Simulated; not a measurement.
# Be2Li2P2, BLYP: a self-consistent calculation at fixed positions

Program: an electronic-structure code (development build), plane waves with its own PAW datasets. The cell is strained, with displaced atoms. It was generated, and needn't be a real material.

## Input

Lengths are in Å, energies in eV and positions fractional. Keys for the starting density, mixing and convergence are left out.

```yaml
crystal:
  lattice:
    - [3.653231, 0.006205, -0.007019]
    - [0.006205, 3.657444, -0.00867]
    - [-0.011705, -0.014458, 6.049101]
  atoms:
    - { symbol: Be, position: [0.998822, 0.006234, 0.995408] }
    - { symbol: Be, position: [0.507786, 0.487938, 0.994719] }
    - { symbol: Li, position: [0.499676, 0.002523, 0.656397] }
    - { symbol: Li, position: [0.017682, 0.507912, 0.342408] }
    - { symbol: P, position: [0.498967, 0.990855, 0.213912] }
    - { symbol: P, position: [0.004731, 0.51194, 0.778101] }
kpoints:
  mp_grid: { grid: [5, 5, 3], shift: [0.5, 0.0, 0.5] }
magnetization:
  spin_polarized: false
scf:
  occupations: { method: fermi_dirac }
  lower_state_search: "off"
hamiltonian:
  pseudopotentials: { kind: paw }
  xc: blyp
basis:
  ecutwfc: 420
```

## Result

- Free energy: -2119.0753 eV per cell, -353.1792 eV per atom (its zero depends on the PAW datasets)
- Energy extrapolated to zero smearing: -2119.0753 eV per cell
- Valence electrons: 20
- k-points at the start of the run: 38
- Spin: not polarised

Electrons near each atom are the smooth valence density's integral over a sphere (radii in Å: Be 1.31, Li 1.40, P 1.39). The spheres may overlap, only waves up to 11 Å⁻¹ are summed, and the values aren't ionic charges.

| Atom | Electrons |
|---|---|
| Be 1 | 2.14 |
| Be 2 | 2.14 |
| Li 3 | 2.71 |
| Li 4 | 2.71 |
| P 5 | 4.76 |
| P 6 | 4.78 |

Long-wave Fourier components of the smooth valence density, as the integral over the cell of the density times exp(-iG·r), in electrons:

| h k l | d, Å | Re | Im |
|---|---|---|---|
| 0 0 1 | 6.049 | 1.74 | 0.12 |
| 0 1 0 | 3.657 | 0.01 | 0.32 |
| 1 0 0 | 3.653 | -0.01 | -0.28 |
| 0 1 -1 | 3.136 | 0.02 | 0.88 |
| 1 0 -1 | 3.132 | 0.05 | -0.79 |
| 0 1 1 | 3.123 | 0.17 | -0.94 |
| 1 0 1 | 3.122 | -0.22 | 1.04 |
| 0 0 2 | 3.025 | -3.79 | -0.12 |
| 1 1 0 | 2.589 | -5.19 | 0.35 |
| 1 -1 0 | 2.580 | -5.20 | 0.05 |
| 1 1 -1 | 2.385 | 1.90 | -0.15 |
| 1 1 1 | 2.375 | 1.98 | -0.15 |
| 1 -1 1 | 2.374 | 2.14 | -0.05 |
| 1 -1 -1 | 2.373 | 1.74 | -0.07 |

This state isn't known to be the ground state.
